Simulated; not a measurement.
# Am2Br2O2, a composed functional: a self-consistent calculation at fixed positions

Program: an electronic-structure code (development build), plane waves with its own PAW datasets. The cell matches entry 1530991 of the Crystallography Open Database, at 1.001 times its volume per atom.

## Input

Lengths are in Å, energies in eV and positions fractional. Keys for the starting density, mixing and convergence are left out.

```yaml
crystal:
  lattice:
    - [3.983022, 0.0, 0.0]
    - [0.0, 3.983022, 0.0]
    - [0.0, 0.0, 7.645963]
  atoms:
    - { symbol: Am, position: [0.0, 0.5, 0.1789] }
    - { symbol: Am, position: [0.5, 0.0, 0.8211] }
    - { symbol: Br, position: [0.0, 0.5, 0.6183] }
    - { symbol: Br, position: [0.5, 0.0, 0.3817] }
    - { symbol: O, position: [0.0, 0.0, 0.0] }
    - { symbol: O, position: [0.5, 0.5, 0.0] }
kpoints:
  mp_grid: { grid: [3, 3, 1], shift: [0, 0, 0] }
magnetization:
  spin_polarized: false
scf:
  occupations: { method: fermi_dirac }
hamiltonian:
  pseudopotentials: { kind: paw }
  xc: { preset: r2scan0, exx: 0.138 }
basis:
  ecutwfc: 500
```

## Result

The hybrid ran on the mesh above. Its free energy and density were then corrected to a 5×5×3 mesh, by adding the change that an r2SCAN run showed between the two meshes.

- Free energy: -37958.1961 eV per cell, -6326.3660 eV per atom (its zero depends on the PAW datasets)
- Valence electrons: 60
- Spin: not polarised

Electrons near each atom are the smooth valence density's integral over a sphere (radii in Å: Am 1.40, Br 1.40, O 0.95). The spheres may overlap, only waves up to 11 Å⁻¹ are summed, and the values aren't ionic charges.

| Atom | Electrons |
|---|---|
| Am 1 | 14.19 |
| Am 2 | 14.19 |
| Br 3 | 6.17 |
| Br 4 | 6.17 |
| O 5 | 5.71 |
| O 6 | 5.71 |

Long-wave Fourier components of the smooth valence density, as the integral over the cell of the density times exp(-iG·r), in electrons:

| h k l | d, Å | Re | Im |
|---|---|---|---|
| 0 0 1 | 7.646 | 15.5 | 0.00 |
| 0 0 2 | 3.823 | -2.37 | 0.00 |
| 0 1 1 | 3.533 | 0.00 | 13.1 |
| 0 1 -1 | 3.533 | 0.00 | -13.1 |
| 1 0 1 | 3.533 | 0.00 | -13.1 |
| 1 0 -1 | 3.533 | 0.00 | 13.1 |
| 1 1 0 | 2.816 | -12.3 | 0.00 |
| 1 -1 0 | 2.816 | -12.3 | 0.00 |
| 0 1 2 | 2.758 | 0.00 | 16.9 |
| 0 1 -2 | 2.758 | 0.00 | -16.9 |
| 1 0 2 | 2.758 | -0.02 | -16.9 |
| 1 0 -2 | 2.758 | 0.02 | 16.9 |
| 1 1 1 | 2.643 | 5.23 | 0.01 |
| 1 1 -1 | 2.643 | 5.23 | 0.01 |

This state isn't known to be the ground state.
